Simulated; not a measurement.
# Al4Se4, PBE: a self-consistent calculation at fixed positions

Program: an electronic-structure code (development build), plane waves with its own PAW datasets. The cell is a known structure type with other elements put in, then strained and with its atoms displaced. It was generated, and needn't be a real material.

## Input

Lengths are in Å, energies in eV and positions fractional. Keys for the starting density, mixing and convergence are left out.

```yaml
crystal:
  lattice:
    - [-0.0053, 5.772422, -0.122544]
    - [5.598033, -0.0053, 0.045965]
    - [2.754886, 2.994151, -5.390873]
  atoms:
    - { symbol: Al, position: [0.001194, 0.006741, 0.006008] }
    - { symbol: Al, position: [0.743892, 0.243472, 0.495851] }
    - { symbol: Se, position: [0.387319, 0.400109, 0.739443] }
    - { symbol: Se, position: [0.611018, 0.148543, 0.240624] }
    - { symbol: Se, position: [0.859566, 0.86195, 0.75429] }
    - { symbol: Se, position: [0.147895, 0.636625, 0.238725] }
    - { symbol: Al, position: [0.498901, 0.491995, 0.001188] }
    - { symbol: Al, position: [0.239307, 0.743632, 0.508046] }
kpoints:
  mp_grid: { grid: [4, 4, 4], shift: [0.0, 0.0, 0.0] }
magnetization:
  spin_polarized: false
scf:
  occupations: { method: fermi_dirac }
  lower_state_search: "off"
hamiltonian:
  pseudopotentials: { kind: paw }
  xc: pbe
basis:
  ecutwfc: 420
```

## Result

- Free energy: -24026.5091 eV per cell, -3003.3136 eV per atom (its zero depends on the PAW datasets)
- Energy extrapolated to zero smearing: -24026.4203 eV per cell
- Valence electrons: 76
- k-points at the start of the run: 36
- Spin: not polarised

Electrons near each atom are the smooth valence density's integral over a sphere (radii in Å: Al 1.40, Se 1.40). The spheres may overlap, only waves up to 11 Å⁻¹ are summed, and the values aren't ionic charges.

| Atom | Electrons |
|---|---|
| Al 1 | 2.15 |
| Al 2 | 2.20 |
| Se 3 | 15.28 |
| Se 4 | 15.31 |
| Se 5 | 15.26 |
| Se 6 | 15.26 |
| Al 7 | 2.54 |
| Al 8 | 2.32 |

Long-wave Fourier components of the smooth valence density, as its integral over the cell times exp(-iG·r), in electrons:

| h k l | d, Å | Re | Im |
|---|---|---|---|
| 0 0 1 | 5.348 | 1.27 | -0.02 |
| 1 0 1 | 5.169 | -2.93 | 1.16 |
| 0 1 0 | 4.992 | -3.01 | 1.61 |
| 1 0 0 | 4.991 | -3.93 | -0.53 |
| 0 1 1 | 4.927 | -2.37 | -0.70 |
| 1 -1 0 | 4.020 | 0.36 | -0.90 |
| 1 1 1 | 4.014 | 0.21 | -1.89 |
| 1 -1 1 | 3.278 | -2.22 | 45.1 |
| 1 1 2 | 3.238 | 2.59 | -45.3 |
| 1 1 0 | 3.184 | 6.12 | 44.5 |
| 1 -1 -1 | 3.153 | 3.30 | -44.6 |
| 1 0 2 | 3.091 | 1.30 | 1.87 |
| 0 1 -1 | 3.029 | 3.20 | 1.85 |
| 0 1 2 | 2.986 | 1.24 | 0.30 |

This state isn't known to be the ground state.
